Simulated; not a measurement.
# NbO6Ba2Tb, PBE: a self-consistent calculation at fixed positions

Program: an electronic-structure code (development build), plane waves with its own PAW datasets. The cell matches entry 1528501 of the Crystallography Open Database, at 0.975 times its volume per atom.

## Input

Lengths are in Å, energies in eV and positions fractional. Keys for the starting density, mixing and convergence are left out.

```yaml
crystal:
  lattice:
    - [0.0, 5.934254, 0.0]
    - [5.934254, 0.0, 0.0]
    - [2.967127, 2.967127, -4.205418]
  atoms:
    - { symbol: Nb, position: [0.5, 0.5, 0.0] }
    - { symbol: O, position: [0.292, 0.242, 0.0] }
    - { symbol: O, position: [0.242, 0.708, 0.0] }
    - { symbol: O, position: [0.708, 0.758, 0.0] }
    - { symbol: O, position: [0.758, 0.292, 0.0] }
    - { symbol: Ba, position: [0.75, 0.25, 0.5] }
    - { symbol: Ba, position: [0.25, 0.75, 0.5] }
    - { symbol: O, position: [0.271, 0.271, 0.458] }
    - { symbol: O, position: [0.729, 0.729, 0.542] }
    - { symbol: Tb, position: [0.0, 0.0, 0.0] }
kpoints:
  mp_grid: { grid: [4, 4, 4], shift: [0.0, 0.0, 0.5] }
magnetization:
  spin_polarized: false
scf:
  occupations: { method: fermi_dirac }
  lower_state_search: "off"
hamiltonian:
  pseudopotentials: { kind: paw }
  xc: pbe
basis:
  ecutwfc: 420
```

## Result

- Free energy: -29809.3963 eV per cell, -2980.9396 eV per atom (its zero depends on the PAW datasets)
- Energy extrapolated to zero smearing: -29808.9635 eV per cell
- Valence electrons: 88
- k-points at the start of the run: 12
- Spin: not polarised

Electrons near each atom are the smooth valence density's integral over a sphere (radii in Å: Nb 1.40, O 0.95, Ba 1.40, Tb 1.40). The spheres may overlap, only waves up to 11 Å⁻¹ are summed, and the values aren't ionic charges.

| Atom | Electrons |
|---|---|
| Nb 1 | 12.39 |
| O 2 | 5.73 |
| O 3 | 5.73 |
| O 4 | 5.73 |
| O 5 | 5.73 |
| Ba 6 | 7.38 |
| Ba 7 | 7.38 |
| O 8 | 5.74 |
| O 9 | 5.74 |
| Tb 10 | 17.09 |

Long-wave Fourier components of the smooth valence density, as its integral over the cell times exp(-iG·r), in electrons:

| h k l | d, Å | Re | Im |
|---|---|---|---|
| 0 1 0 | 4.849 | 1.81 | 0.00 |
| 0 1 1 | 4.849 | 1.81 | 0.00 |
| 1 0 0 | 4.849 | 1.81 | 0.00 |
| 1 0 1 | 4.849 | 1.81 | 0.00 |
| 0 0 1 | 4.205 | 23.1 | 0.00 |
| 1 1 1 | 4.196 | 22.4 | 0.00 |
| 1 -1 0 | 4.196 | 22.4 | 0.00 |
| 1 1 0 | 2.970 | 15.9 | 0.00 |
| 1 1 2 | 2.970 | 15.9 | 0.00 |
| 1 -1 1 | 2.970 | 15.9 | 0.00 |
| 1 -1 -1 | 2.970 | 15.9 | 0.00 |
| 0 2 1 | 2.967 | 17.1 | 0.00 |
| 2 0 1 | 2.967 | 17.1 | 0.00 |
| 0 1 2 | 2.535 | 6.07 | 0.00 |

This state isn't known to be the ground state.
